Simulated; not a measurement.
# CuZn7F16, LDA +U: a self-consistent calculation at fixed positions

Program: an electronic-structure code (development build), plane waves with its own PAW datasets. The cell is a crystal's, with a point defect. It was generated, and needn't be a real material.

## Input

Lengths are in Å, energies in eV and positions fractional. Keys for the starting density, mixing and convergence are left out.

```yaml
crystal:
  lattice:
    - [4.66666703, 4.66666703, 0.0]
    - [-4.66666703, 4.66666703, 0.0]
    - [0.0, 0.0, 6.16000048]
  atoms:
    - { symbol: Cu, position: [0.0, 0.0, 0.0], spin: 1.0 }
    - { symbol: Zn, position: [0.0, 0.0, 0.5] }
    - { symbol: Zn, position: [0.5, 0.5, 0.0] }
    - { symbol: Zn, position: [0.5, 0.5, 0.5] }
    - { symbol: Zn, position: [0.5, 0.0, 0.25] }
    - { symbol: Zn, position: [0.5, 0.0, 0.75] }
    - { symbol: Zn, position: [0.0, 0.5, 0.25] }
    - { symbol: Zn, position: [0.0, 0.5, 0.75] }
    - { symbol: F, position: [0.317231803, 0.0, 0.0] }
    - { symbol: F, position: [0.304, 0.0, 0.5] }
    - { symbol: F, position: [0.804, 0.5, 0.0] }
    - { symbol: F, position: [0.804, 0.5, 0.5] }
    - { symbol: F, position: [0.682768197, 0.0, 0.0] }
    - { symbol: F, position: [0.696, 0.0, 0.5] }
    - { symbol: F, position: [0.196, 0.5, 0.0] }
    - { symbol: F, position: [0.196, 0.5, 0.5] }
    - { symbol: F, position: [0.5, 0.696, 0.25] }
    - { symbol: F, position: [0.5, 0.696, 0.75] }
    - { symbol: F, position: [0.0, 0.204510336, 0.260855021] }
    - { symbol: F, position: [0.0, 0.204510336, 0.739144979] }
    - { symbol: F, position: [0.5, 0.304, 0.25] }
    - { symbol: F, position: [0.5, 0.304, 0.75] }
    - { symbol: F, position: [0.0, 0.795489664, 0.260855021] }
    - { symbol: F, position: [0.0, 0.795489664, 0.739144979] }
kpoints:
  mp_grid: { grid: [3, 3, 3], shift: [0.5, 0.5, 0.0] }
magnetization:
  spin_polarized: true
scf:
  occupations: { method: fermi_dirac }
hamiltonian:
  pseudopotentials: { kind: paw }
  xc: lda
  hubbard:
    projectors: all-electron-ortho-atomic
    sites: [{ species: Cu, l: d, u_eff: 5.74 }]
basis:
  ecutwfc: 420
```

## Result

- Free energy: -41986.5019 eV per cell, -1749.4376 eV per atom (its zero depends on the PAW datasets)
- Energy extrapolated to zero smearing: -41986.4955 eV per cell
- Valence electrons: 215
- k-points at the start of the run: 8
- Spin: collinear

Electrons near each atom are the smooth valence density's integral over a sphere (radii in Å: Cu 1.40, Zn 1.40, F 0.96). The spheres may overlap, only waves up to 11 Å⁻¹ are summed, and the values aren't ionic charges. The spin moments are the program's own, from other spheres that don't overlap.

| Atom | Electrons | Spin moment, μB |
|---|---|---|
| Cu 1 | 18.29 | 0.76 |
| Zn 2 | 11.79 | 0.00 |
| Zn 3 | 11.73 | 0.00 |
| Zn 4 | 11.73 | 0.00 |
| Zn 5 | 11.86 | 0.01 |
| Zn 6 | 11.86 | 0.01 |
| Zn 7 | 11.87 | 0.00 |
| Zn 8 | 11.87 | 0.00 |
| F 9 | 6.71 | 0.06 |
| F 10 | 6.71 | 0.00 |
| F 11 | 6.71 | 0.00 |
| F 12 | 6.71 | 0.00 |
| F 13 | 6.71 | 0.06 |
| F 14 | 6.71 | 0.00 |
| F 15 | 6.71 | 0.00 |
| F 16 | 6.71 | 0.00 |
| F 17 | 6.71 | 0.00 |
| F 18 | 6.71 | 0.00 |
| F 19 | 6.70 | 0.01 |
| F 20 | 6.70 | 0.01 |
| F 21 | 6.71 | 0.00 |
| F 22 | 6.71 | 0.00 |
| F 23 | 6.70 | 0.01 |
| F 24 | 6.70 | 0.01 |

Eigenvalues of the Hubbard occupation matrices (spin up; spin down):

- Cu 1 3d: 0.99 1.00 1.00 1.00 1.00; 0.25 1.00 1.00 1.00 1.00

Long-wave Fourier components of the smooth valence density, as its integral over the cell times exp(-iG·r), in electrons:

| h k l | d, Å | Re | Im |
|---|---|---|---|
| 0 1 0 | 6.600 | 5.34 | 0.00 |
| 1 0 0 | 6.600 | 5.78 | 0.00 |
| 0 0 1 | 6.160 | 4.88 | 0.00 |
| 1 1 0 | 4.667 | 4.30 | 0.00 |
| 1 -1 0 | 4.667 | 4.30 | 0.00 |
| 0 1 1 | 4.503 | 6.00 | 0.00 |
| 0 1 -1 | 4.503 | 6.00 | 0.00 |
| 1 0 1 | 4.503 | 3.85 | 0.00 |
| 1 0 -1 | 4.503 | 3.85 | 0.00 |
| 1 1 1 | 3.720 | 4.95 | 0.00 |
| 1 1 -1 | 3.720 | 4.95 | 0.00 |
| 1 -1 1 | 3.720 | 4.95 | 0.00 |
| 1 -1 -1 | 3.720 | 4.95 | 0.00 |
| 0 2 0 | 3.300 | 84.6 | 0.00 |

This state isn't known to be the ground state.
